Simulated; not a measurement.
# YPd2Si2, LDA: a self-consistent calculation at fixed positions

Program: an electronic-structure code (development build), plane waves with its own PAW datasets. The cell matches entry 1539347 of the Crystallography Open Database, at 0.998 times its volume per atom.

## Input

Lengths are in Å, energies in eV and positions fractional. Keys for the starting density, mixing and convergence are left out.

```yaml
crystal:
  lattice:
    - [-2.06124171, 2.06124171, 4.91799779]
    - [2.06124171, -2.06124171, 4.91799779]
    - [2.06124171, 2.06124171, -4.91799779]
  atoms:
    - { symbol: "Y", position: [0.0, 0.0, 0.0] }
    - { symbol: Pd, position: [0.75, 0.25, 0.5] }
    - { symbol: Pd, position: [0.25, 0.75, 0.5] }
    - { symbol: Si, position: [0.375, 0.375, 0.0] }
    - { symbol: Si, position: [0.625, 0.625, 0.0] }
kpoints:
  mp_grid: { grid: [5, 5, 6], shift: [0.5, 0.5, 0.0] }
magnetization:
  spin_polarized: false
scf:
  occupations: { method: fermi_dirac }
  lower_state_search: "off"
hamiltonian:
  pseudopotentials: { kind: paw }
  xc: lda
basis:
  ecutwfc: 420
```

## Result

- Free energy: -18657.1300 eV per cell, -3731.4260 eV per atom (its zero depends on the PAW datasets)
- Energy extrapolated to zero smearing: -18657.0893 eV per cell
- Valence electrons: 55
- k-points at the start of the run: 48
- Spin: not polarised

Electrons near each atom are the smooth valence density's integral over a sphere (radii in Å: Y 1.40, Pd 1.40, Si 1.40). The spheres may overlap, only waves up to 11 Å⁻¹ are summed, and the values aren't ionic charges.

| Atom | Electrons |
|---|---|
| Y 1 | 8.85 |
| Pd 2 | 17.68 |
| Pd 3 | 17.68 |
| Si 4 | 3.78 |
| Si 5 | 3.78 |

Long-wave Fourier components of the smooth valence density, as its integral over the cell times exp(-iG·r), in electrons:

| h k l | d, Å | Re | Im |
|---|---|---|---|
| 1 1 -1 | 4.918 | -22.3 | 0.00 |
| 0 1 0 | 3.802 | 4.05 | 0.00 |
| 0 1 -1 | 3.802 | 4.05 | 0.00 |
| 1 0 0 | 3.802 | 4.05 | 0.00 |
| 1 0 -1 | 3.802 | 4.05 | 0.00 |
| 0 0 1 | 2.915 | -15.8 | 0.00 |
| 1 -1 0 | 2.915 | -15.8 | 0.00 |
| 1 2 -2 | 2.566 | 5.12 | 0.00 |
| 1 2 -1 | 2.566 | 5.12 | 0.00 |
| 2 1 -2 | 2.566 | 5.12 | 0.00 |
| 2 1 -1 | 2.566 | 5.12 | 0.00 |
| 0 2 -1 | 2.508 | 23.8 | 0.00 |
| 1 1 0 | 2.508 | 23.8 | 0.00 |
| 1 1 -2 | 2.508 | 23.8 | 0.00 |

This state isn't known to be the ground state.
